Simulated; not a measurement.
# Bi2Mg2Ba, HSE06: a self-consistent calculation at fixed positions

Program: an electronic-structure code (development build), plane waves with its own PAW datasets. The cell is strained, with displaced atoms. It was generated, and needn't be a real material.

## Input

Lengths are in Å, energies in eV and positions fractional. Keys for the starting density, mixing and convergence are left out.

```yaml
crystal:
  lattice:
    - [2.494397, 4.196006, 0.032259]
    - [-2.475838, 4.185291, 0.024027]
    - [0.013923, 0.054964, 8.34851]
  atoms:
    - { symbol: Bi, position: [0.354575, 0.332294, 0.279656] }
    - { symbol: Bi, position: [0.692904, 0.693902, 0.695007] }
    - { symbol: Mg, position: [0.333906, 0.428997, 0.655535] }
    - { symbol: Mg, position: [0.574466, 0.729455, 0.358302] }
    - { symbol: Ba, position: [0.983025, 0.920861, 0.016961] }
kpoints:
  mp_grid: { grid: [3, 3, 1], shift: [0, 0, 0] }
magnetization:
  spin_polarized: false
scf:
  occupations: { method: fermi_dirac, width: 0.0142 }
hamiltonian:
  pseudopotentials: { kind: paw }
  xc: hse06
basis:
  ecutwfc: 420
```

## Result

The hybrid ran on the mesh above. Its free energy and density were then corrected to a 4×4×2 mesh, by adding the change that a PBE run showed between the two meshes.

- Free energy: -34605.7312 eV per cell, -6921.1462 eV per atom (its zero depends on the PAW datasets)
- Valence electrons: 60
- k-points at the start of the run: 5
- Spin: not polarised

Electrons near each atom are the smooth valence density's integral over a sphere (radii in Å: Bi 1.40, Mg 1.40, Ba 1.40). The spheres may overlap, only waves up to 11 Å⁻¹ are summed, and the values aren't ionic charges.

| Atom | Electrons |
|---|---|
| Bi 1 | 13.09 |
| Bi 2 | 13.08 |
| Mg 3 | 8.90 |
| Mg 4 | 8.95 |
| Ba 5 | 7.34 |

Long-wave Fourier components of the smooth valence density, as the integral over the cell of the density times exp(-iG·r), in electrons:

| h k l | d, Å | Re | Im |
|---|---|---|---|
| 0 0 1 | 8.348 | -9.98 | -0.98 |
| 1 0 0 | 4.283 | -16.2 | -1.13 |
| 0 1 0 | 4.267 | -12.5 | 7.86 |
| 1 1 0 | 4.190 | -9.74 | 6.40 |
| 0 0 2 | 4.174 | -17.6 | -3.64 |
| 1 0 1 | 3.826 | 5.41 | 4.65 |
| 0 1 1 | 3.805 | 2.51 | -6.06 |
| 1 0 -1 | 3.796 | 21.8 | -3.97 |
| 0 1 -1 | 3.793 | 19.1 | 1.63 |
| 1 1 1 | 3.765 | 11.7 | 2.31 |
| 1 1 -1 | 3.725 | 5.11 | 4.64 |
| 1 0 2 | 3.004 | 10.9 | -1.49 |
| 0 1 2 | 2.990 | 9.07 | 6.68 |
| 0 1 -2 | 2.978 | 13.3 | -2.84 |

This state isn't known to be the ground state.
